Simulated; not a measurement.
# NaFeZr2F11, PBE: a self-consistent calculation at fixed positions

Program: an electronic-structure code (development build), plane waves with its own PAW datasets. The cell is strained, with displaced atoms. It was generated, and needn't be a real material.

## Input

Lengths are in Å, energies in eV and positions fractional. Keys for the starting density, mixing and convergence are left out.

```yaml
crystal:
  lattice:
    - [4.55611, 3.385607, -0.035764]
    - [4.517552, -3.333695, 0.028727]
    - [3.434352, 0.086243, -7.028058]
  atoms:
    - { symbol: Na, position: [0.008411, 0.00915, 0.982023] }
    - { symbol: Fe, position: [0.986827, 0.989441, 0.507018] }
    - { symbol: Zr, position: [0.50755, 0.484695, 0.76477] }
    - { symbol: Zr, position: [0.503984, 0.509384, 0.246753] }
    - { symbol: F, position: [0.483668, 0.501917, 0.504893] }
    - { symbol: F, position: [0.318272, 0.677438, 0.015676] }
    - { symbol: F, position: [0.659775, 0.336239, 0.002007] }
    - { symbol: F, position: [0.246183, 0.258347, 0.349833] }
    - { symbol: F, position: [0.740416, 0.747214, 0.65085] }
    - { symbol: F, position: [0.301905, 0.262822, 0.90024] }
    - { symbol: F, position: [0.740718, 0.72753, 0.107451] }
    - { symbol: F, position: [0.219868, 0.819792, 0.684242] }
    - { symbol: F, position: [0.209947, 0.783632, 0.311141] }
    - { symbol: F, position: [0.785031, 0.187408, 0.299049] }
    - { symbol: F, position: [0.803301, 0.229323, 0.684396] }
kpoints:
  mp_grid: { grid: [4, 4, 3], shift: [0.5, 0.5, 0.0] }
magnetization:
  spin_polarized: false
scf:
  occupations: { method: fermi_dirac }
  lower_state_search: "off"
hamiltonian:
  pseudopotentials: { kind: paw }
  xc: pbe
basis:
  ecutwfc: 420
```

## Result

- Free energy: -23241.9299 eV per cell, -1549.4620 eV per atom (its zero depends on the PAW datasets)
- Energy extrapolated to zero smearing: -23241.9027 eV per cell
- Valence electrons: 126
- k-points at the start of the run: 24
- Spin: not polarised

Electrons near each atom are the smooth valence density's integral over a sphere (radii in Å: Na 1.40, Fe 1.40, Zr 1.40, F 0.96). The spheres may overlap, only waves up to 11 Å⁻¹ are summed, and the values aren't ionic charges.

| Atom | Electrons |
|---|---|
| Na 1 | 8.37 |
| Fe 2 | 15.43 |
| Zr 3 | 10.93 |
| Zr 4 | 10.67 |
| F 5 | 6.82 |
| F 6 | 6.74 |
| F 7 | 6.76 |
| F 8 | 6.71 |
| F 9 | 6.74 |
| F 10 | 6.85 |
| F 11 | 6.78 |
| F 12 | 6.70 |
| F 13 | 6.76 |
| F 14 | 6.72 |
| F 15 | 6.77 |

Long-wave Fourier components of the smooth valence density, as its integral over the cell times exp(-iG·r), in electrons:

| h k l | d, Å | Re | Im |
|---|---|---|---|
| 0 0 1 | 7.024 | -5.75 | 0.34 |
| 1 0 0 | 5.189 | -4.92 | 0.35 |
| 0 1 0 | 5.179 | -3.01 | 0.31 |
| 1 0 1 | 4.924 | -14.0 | -0.14 |
| 0 1 1 | 4.822 | -10.5 | 0.03 |
| 1 1 1 | 4.482 | -8.57 | -0.16 |
| 1 1 0 | 4.075 | 53.9 | 1.18 |
| 0 1 -1 | 3.724 | -8.81 | -3.24 |
| 1 0 -1 | 3.687 | -6.86 | -0.86 |
| 1 1 2 | 3.539 | 0.64 | 2.81 |
| 0 0 2 | 3.512 | 5.60 | -1.51 |
| 1 0 2 | 3.413 | 37.4 | -2.65 |
| 1 -1 0 | 3.359 | 34.3 | -1.81 |
| 0 1 2 | 3.347 | 37.2 | 1.33 |

This state isn't known to be the ground state.
